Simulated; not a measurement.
# Tm2Ni4Sn2, PBE +U: a self-consistent calculation at fixed positions

Program: an electronic-structure code (development build), plane waves with its own PAW datasets. The cell is a known structure type with other elements put in, at an estimated volume. It was generated, and needn't be a real material.

## Input

Lengths are in Å, energies in eV and positions fractional. Keys for the starting density, mixing and convergence are left out.

```yaml
crystal:
  lattice:
    - [3.16846342, 3.16846342, 6.33692683]
    - [-3.16846342, 3.16846342, 0.0]
    - [3.16846342, 3.16846342, 0.0]
  atoms:
    - { symbol: Tm, position: [0.0, 0.5, 0.5], spin: 2.0 }
    - { symbol: Tm, position: [0.5, 0.0, 0.5], spin: 2.0 }
    - { symbol: Ni, position: [0.25, 0.0, 0.25], spin: 2.0 }
    - { symbol: Ni, position: [0.75, 0.5, 0.25], spin: 2.0 }
    - { symbol: Ni, position: [0.25, 0.5, 0.75], spin: 2.0 }
    - { symbol: Ni, position: [0.75, 0.0, 0.75], spin: 2.0 }
    - { symbol: Sn, position: [0.0, 0.0, 0.0] }
    - { symbol: Sn, position: [0.5, 0.5, 0.0] }
kpoints:
  mp_grid: { grid: [3, 4, 5], shift: [0.0, 0.5, 0.5] }
magnetization:
  spin_polarized: true
scf:
  occupations: { method: fermi_dirac }
hamiltonian:
  pseudopotentials: { kind: paw }
  xc: pbe
  hubbard:
    projectors: all-electron-ortho-atomic
    sites:
      - { species: Ni, l: d, u_eff: 4.72 }
      - { species: Tm, l: f, u_eff: 6.67 }
basis:
  ecutwfc: 420
```

## Result

- Free energy: -61223.3304 eV per cell, -7652.9163 eV per atom (its zero depends on the PAW datasets)
- Energy extrapolated to zero smearing: -61223.2604 eV per cell
- Valence electrons: 146
- k-points at the start of the run: 30 (the crystal's symmetry wasn't imposed)
- Spin: collinear
- Total spin moment of the cell: about 4.1 μB

Electrons near each atom are the smooth valence density's integral over a sphere (radii in Å: Tm 1.40, Ni 1.38, Sn 1.40). The spheres may overlap, only waves up to 11 Å⁻¹ are summed, and the values aren't ionic charges. The spin moments are the program's own, from other spheres that don't overlap.

| Atom | Electrons | Spin moment, μB |
|---|---|---|
| Tm 1 | 20.96 | 2.01 |
| Tm 2 | 20.96 | 2.01 |
| Ni 3 | 17.85 | 0.01 |
| Ni 4 | 17.85 | 0.01 |
| Ni 5 | 17.85 | 0.01 |
| Ni 6 | 17.85 | 0.01 |
| Sn 7 | 12.47 | 0.00 |
| Sn 8 | 12.47 | 0.00 |

Long-wave Fourier components of the smooth valence density, as its integral over the cell times exp(-iG·r), in electrons:

| h k l | d, Å | Re | Im |
|---|---|---|---|
| 2 0 1 | 3.659 | -15.6 | 0.00 |
| 0 0 1 | 3.659 | -15.6 | 0.00 |
| 1 1 0 | 3.659 | -15.6 | 0.00 |
| 1 -1 0 | 3.659 | -15.6 | 0.00 |
| 1 -1 1 | 3.168 | -7.13 | 0.00 |
| 1 1 1 | 3.168 | -7.13 | 0.00 |
| 2 0 0 | 3.168 | -7.14 | 0.00 |
| 2 0 2 | 2.240 | 83.3 | 0.00 |
| 0 2 0 | 2.240 | 83.3 | 0.00 |
| 1 1 -1 | 2.240 | 83.3 | 0.00 |
| 1 -1 -1 | 2.240 | 83.3 | 0.00 |
| 3 1 1 | 2.240 | 83.3 | 0.00 |
| 3 -1 1 | 2.240 | 83.3 | 0.00 |
| 0 2 -1 | 1.911 | -12.0 | 0.00 |

This state isn't known to be the ground state. An open f shell has many self-consistent states, and a run often ends in a higher one.
